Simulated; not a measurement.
# Ga6U2, r2SCAN: a self-consistent calculation at fixed positions

Program: an electronic-structure code (development build), plane waves with its own PAW datasets. The cell matches entry 1523639 of the Crystallography Open Database, at 1.040 times its volume per atom.

## Input

Lengths are in Å, energies in eV and positions fractional. Keys for the starting density, mixing and convergence are left out.

```yaml
crystal:
  lattice:
    - [4.30327447, 4.30327447, 0.0]
    - [4.30327447, -4.30327447, 0.0]
    - [0.0, 0.0, 4.30327447]
  atoms:
    - { symbol: Ga, position: [0.25, 0.75, 0.5] }
    - { symbol: Ga, position: [0.75, 0.25, 0.5] }
    - { symbol: Ga, position: [0.25, 0.25, 0.5] }
    - { symbol: Ga, position: [0.75, 0.75, 0.5] }
    - { symbol: Ga, position: [0.0, 0.5, 0.0] }
    - { symbol: Ga, position: [0.5, 0.0, 0.0] }
    - { symbol: U, position: [0.0, 0.0, 0.0], spin: 2.0 }
    - { symbol: U, position: [0.5, 0.5, 0.0], spin: -2.0 }
kpoints:
  mp_grid: { grid: [3, 3, 4], shift: [0.5, 0.5, 0.0] }
magnetization:
  spin_polarized: true
scf:
  occupations: { method: fermi_dirac }
hamiltonian:
  pseudopotentials: { kind: paw }
  xc: r2scan
basis:
  ecutwfc: 500
```

## Result

- Free energy: -50942.9076 eV per cell, -6367.8634 eV per atom (its zero depends on the PAW datasets)
- Energy extrapolated to zero smearing: -50942.8400 eV per cell
- Valence electrons: 106
- k-points at the start of the run: 9
- Spin: collinear
- Total spin moment of the cell: about 0.0 μB

Electrons near each atom are the smooth valence density's integral over a sphere (radii in Å: Ga 1.40, U 1.40). The spheres may overlap, only waves up to 11 Å⁻¹ are summed, and the values aren't ionic charges. The spin moments are the program's own, from other spheres that don't overlap.

| Atom | Electrons | Spin moment, μB |
|---|---|---|
| Ga 1 | 12.06 | 0.00 |
| Ga 2 | 12.06 | 0.00 |
| Ga 3 | 12.06 | 0.00 |
| Ga 4 | 12.06 | 0.00 |
| Ga 5 | 12.04 | 0.00 |
| Ga 6 | 12.04 | 0.00 |
| U 7 | 10.97 | 2.29 |
| U 8 | 10.97 | -2.29 |

Long-wave Fourier components of the smooth valence density, as the integral over the cell of the density times exp(-iG·r), in electrons:

| h k l | d, Å | Re | Im |
|---|---|---|---|
| 0 0 1 | 4.303 | -4.10 | 0.00 |
| 1 1 0 | 4.303 | -4.06 | 0.00 |
| 1 -1 0 | 4.303 | -4.06 | 0.00 |
| 0 2 0 | 3.043 | -7.35 | 0.00 |
| 1 1 1 | 3.043 | -7.33 | 0.00 |
| 1 1 -1 | 3.043 | -7.33 | 0.00 |
| 1 -1 1 | 3.043 | -7.33 | 0.00 |
| 1 -1 -1 | 3.043 | -7.33 | 0.00 |
| 2 0 0 | 3.043 | -7.35 | 0.00 |
| 0 2 1 | 2.485 | 56.0 | 0.00 |
| 0 2 -1 | 2.485 | 56.0 | 0.00 |
| 2 0 1 | 2.485 | 56.0 | 0.00 |
| 2 0 -1 | 2.485 | 56.0 | 0.00 |
| 0 0 2 | 2.152 | 49.0 | 0.00 |

This state isn't known to be the ground state. An open f shell has many self-consistent states, and a run often ends in a higher one.
